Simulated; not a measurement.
# N2CCl2Sr2, PBE: a self-consistent calculation at fixed positions

Program: an electronic-structure code (development build), plane waves with its own PAW datasets. The cell is a slab in vacuum. It was generated, and needn't be a real material.

## Input

Lengths are in Å, energies in eV and positions fractional. Keys for the starting density, mixing and convergence are left out.

```yaml
crystal:
  lattice:
    - [7.906868, 0.0, 0.0]
    - [-0.838, -7.266763, 0.0]
    - [0.0, 0.0, 16.84313382]
  atoms:
    - { symbol: "N", position: [0.903161, 0.569576, 0.47286675] }
    - { symbol: "N", position: [0.498874, 0.476125, 0.51882512] }
    - { symbol: C, position: [0.416398, 0.546621, 0.57298125] }
    - { symbol: Cl, position: [0.295388, 0.855394, 0.4350457] }
    - { symbol: Cl, position: [0.108181, 0.184239, 0.55644822] }
    - { symbol: Sr, position: [0.760961, 0.31044, 0.5658392] }
    - { symbol: Sr, position: [0.640355, 0.727605, 0.42701875] }
kpoints:
  mp_grid: { grid: [3, 3, 1], shift: [0.0, 0.0, 0.0] }
magnetization:
  spin_polarized: false
scf:
  occupations: { method: fermi_dirac }
hamiltonian:
  pseudopotentials: { kind: paw }
  xc: pbe
basis:
  ecutwfc: 420
```

## Result

- Free energy: -10265.0932 eV per cell, -1466.4419 eV per atom (its zero depends on the PAW datasets)
- Energy extrapolated to zero smearing: -10264.9125 eV per cell
- Valence electrons: 48
- k-points at the start of the run: 5
- Spin: not polarised

Electrons near each atom are the smooth valence density's integral over a sphere (radii in Å: N 1.02, C 1.06, Cl 1.28, Sr 1.40). The spheres may overlap, only waves up to 11 Å⁻¹ are summed, and the values aren't ionic charges.

| Atom | Electrons |
|---|---|
| N 1 | 4.30 |
| N 2 | 5.15 |
| C 3 | 4.06 |
| Cl 4 | 6.10 |
| Cl 5 | 6.10 |
| Sr 6 | 7.95 |
| Sr 7 | 7.96 |

Long-wave Fourier components of the smooth valence density, as the integral over the cell of the density times exp(-iG·r), in electrons:

| h k l | d, Å | Re | Im |
|---|---|---|---|
| 0 0 1 | 16.843 | -43.7 | 0.79 |
| 0 0 2 | 8.422 | 32.4 | -1.47 |
| 1 0 0 | 7.855 | -5.25 | 4.57 |
| 0 1 0 | 7.267 | -10.4 | 2.18 |
| 1 0 1 | 7.119 | 4.35 | -1.98 |
| 1 0 -1 | 7.119 | 4.78 | -6.53 |
| 0 1 1 | 6.672 | 20.1 | -4.43 |
| 0 1 -1 | 6.672 | -0.26 | 0.94 |
| 1 0 2 | 5.744 | -2.44 | -0.38 |
| 1 0 -2 | 5.744 | -3.16 | 7.07 |
| 1 -1 0 | 5.668 | 3.57 | -0.12 |
| 0 0 3 | 5.614 | -17.8 | 1.96 |
| 0 1 2 | 5.502 | -26.3 | 5.18 |
| 0 1 -2 | 5.502 | 8.88 | -3.83 |

This state isn't known to be the ground state.
